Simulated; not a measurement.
# LaI2Ca3NP, r2SCAN: a self-consistent calculation at fixed positions

Program: an electronic-structure code (development build), plane waves with its own PAW datasets. The cell is a stack of two films. It was generated, and needn't be a real material.

## Input

Lengths are in Å, energies in eV and positions fractional. Keys for the starting density, mixing and convergence are left out.

```yaml
crystal:
  lattice:
    - [4.258891, -0.019044, 0.009176]
    - [0.019044, -4.261596, -0.002599]
    - [0.025551, 0.007237, 12.082534]
  atoms:
    - { symbol: La, position: [0.266638, 0.957856, 0.241267] }
    - { symbol: I, position: [0.762984, 0.471116, 0.368108] }
    - { symbol: I, position: [0.781064, 0.481139, 0.101698] }
    - { symbol: Ca, position: [0.40388, 0.516189, 0.629313] }
    - { symbol: Ca, position: [0.936251, 0.529861, 0.865601] }
    - { symbol: Ca, position: [0.894319, 0.023884, 0.63797] }
    - { symbol: "N", position: [0.905888, 0.506384, 0.629123] }
    - { symbol: P, position: [0.402385, 0.012992, 0.863933] }
kpoints:
  mp_grid: { grid: [4, 4, 2], shift: [0.5, 0.5, 0.0] }
magnetization:
  spin_polarized: false
scf:
  occupations: { method: fermi_dirac }
  lower_state_search: "off"
hamiltonian:
  pseudopotentials: { kind: paw }
  xc: r2scan
basis:
  ecutwfc: 500
```

## Result

- Free energy: -27935.9236 eV per cell, -3491.9904 eV per atom (its zero depends on the PAW datasets)
- Energy extrapolated to zero smearing: -27935.8558 eV per cell
- Valence electrons: 85
- k-points at the start of the run: 16
- Spin: not polarised

Electrons near each atom are the smooth valence density's integral over a sphere (radii in Å: La 1.40, I 1.40, Ca 1.40, N 1.02, P 1.39). The spheres may overlap, only waves up to 11 Å⁻¹ are summed, and the values aren't ionic charges.

| Atom | Electrons |
|---|---|
| La 1 | 8.15 |
| I 2 | 15.16 |
| I 3 | 15.18 |
| Ca 4 | 8.88 |
| Ca 5 | 8.44 |
| Ca 6 | 8.89 |
| N 7 | 4.98 |
| P 8 | 4.29 |

Long-wave Fourier components of the smooth valence density, as its integral over the cell times exp(-iG·r), in electrons:

| h k l | d, Å | Re | Im |
|---|---|---|---|
| 0 0 1 | 12.082 | -3.98 | -3.40 |
| 0 0 2 | 6.041 | -8.85 | -9.28 |
| 0 1 0 | 4.261 | -27.9 | -1.29 |
| 1 0 0 | 4.259 | 10.4 | 23.1 |
| 0 0 3 | 4.027 | 11.1 | 3.09 |
| 1 0 1 | 4.022 | 9.41 | 3.96 |
| 0 1 -1 | 4.020 | 1.19 | -3.82 |
| 0 1 1 | 4.017 | -2.05 | 6.17 |
| 1 0 -1 | 4.011 | -6.14 | -4.03 |
| 1 0 2 | 3.488 | 0.44 | 5.93 |
| 0 1 -2 | 3.484 | -7.02 | -1.24 |
| 0 1 2 | 3.480 | -7.36 | -1.78 |
| 1 0 -2 | 3.474 | -0.38 | 7.09 |
| 1 1 0 | 3.026 | 0.64 | -22.7 |

This state isn't known to be the ground state.
